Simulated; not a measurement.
# MgRh6As4, a composed functional: a self-consistent calculation at fixed positions

Program: an electronic-structure code (development build), plane waves with its own PAW datasets. The cell is strained, with displaced atoms. It was generated, and needn't be a real material.

## Input

Lengths are in Å, energies in eV and positions fractional. Keys for the starting density, mixing and convergence are left out.

```yaml
crystal:
  lattice:
    - [3.56579, 6.078598, 0.004158]
    - [-3.658168, 6.131932, -0.054377]
    - [0.029078, -0.014403, 3.484852]
  atoms:
    - { symbol: Mg, position: [0.977731, 0.026727, 0.041976] }
    - { symbol: Rh, position: [0.566326, 0.903905, 0.046475] }
    - { symbol: Rh, position: [0.919007, 0.56364, 0.012216] }
    - { symbol: Rh, position: [0.552843, 0.535137, 0.001348] }
    - { symbol: Rh, position: [0.203458, 0.595806, 0.502115] }
    - { symbol: Rh, position: [0.613818, 0.195357, 0.480201] }
    - { symbol: Rh, position: [0.199008, 0.174939, 0.565557] }
    - { symbol: As, position: [0.32168, 0.329946, 0.014666] }
    - { symbol: As, position: [0.835587, 0.353912, 0.513516] }
    - { symbol: As, position: [0.361797, 0.820975, 0.508312] }
    - { symbol: As, position: [0.791217, 0.796051, 0.550616] }
kpoints:
  mp_grid: { grid: [3, 3, 5], shift: [0.5, 0.0, 0.5] }
magnetization:
  spin_polarized: false
scf:
  occupations: { method: fermi_dirac, width: 0.0482 }
  lower_state_search: "off"
hamiltonian:
  pseudopotentials: { kind: paw }
  xc: { exchange: r2scan, correlation: pbesol }
basis:
  ecutwfc: 500
```

## Result

- Free energy: -59951.3544 eV per cell, -5450.1231 eV per atom (its zero depends on the PAW datasets)
- Energy extrapolated to zero smearing: -59951.3338 eV per cell
- Valence electrons: 172
- k-points at the start of the run: 23
- Spin: not polarised

Electrons near each atom are the smooth valence density's integral over a sphere (radii in Å: Mg 1.40, Rh 1.40, As 1.40). The spheres may overlap, only waves up to 11 Å⁻¹ are summed, and the values aren't ionic charges.

| Atom | Electrons |
|---|---|
| Mg 1 | 8.98 |
| Rh 2 | 17.02 |
| Rh 3 | 16.98 |
| Rh 4 | 16.60 |
| Rh 5 | 16.66 |
| Rh 6 | 16.65 |
| Rh 7 | 16.91 |
| As 8 | 14.86 |
| As 9 | 14.88 |
| As 10 | 14.83 |
| As 11 | 15.28 |

Long-wave Fourier components of the smooth valence density, as its integral over the cell times exp(-iG·r), in electrons:

| h k l | d, Å | Re | Im |
|---|---|---|---|
| 0 1 0 | 6.257 | -13.0 | -0.30 |
| 1 0 0 | 6.176 | -12.6 | 2.97 |
| 1 1 0 | 6.105 | -17.2 | -1.69 |
| 1 -1 0 | 3.611 | -2.24 | 4.06 |
| 1 2 0 | 3.568 | -4.14 | -12.8 |
| 2 1 0 | 3.523 | -4.61 | -4.54 |
| 0 0 1 | 3.484 | -13.6 | 0.94 |
| 0 2 0 | 3.129 | -6.04 | 0.97 |
| 2 0 0 | 3.088 | -9.69 | 4.91 |
| 0 1 -1 | 3.068 | -11.2 | 6.29 |
| 2 2 0 | 3.052 | 2.80 | -12.4 |
| 1 0 1 | 3.048 | -4.35 | 11.7 |
| 1 1 -1 | 3.037 | -14.7 | 2.61 |
| 1 0 -1 | 3.022 | -10.1 | 3.31 |

This state isn't known to be the ground state.
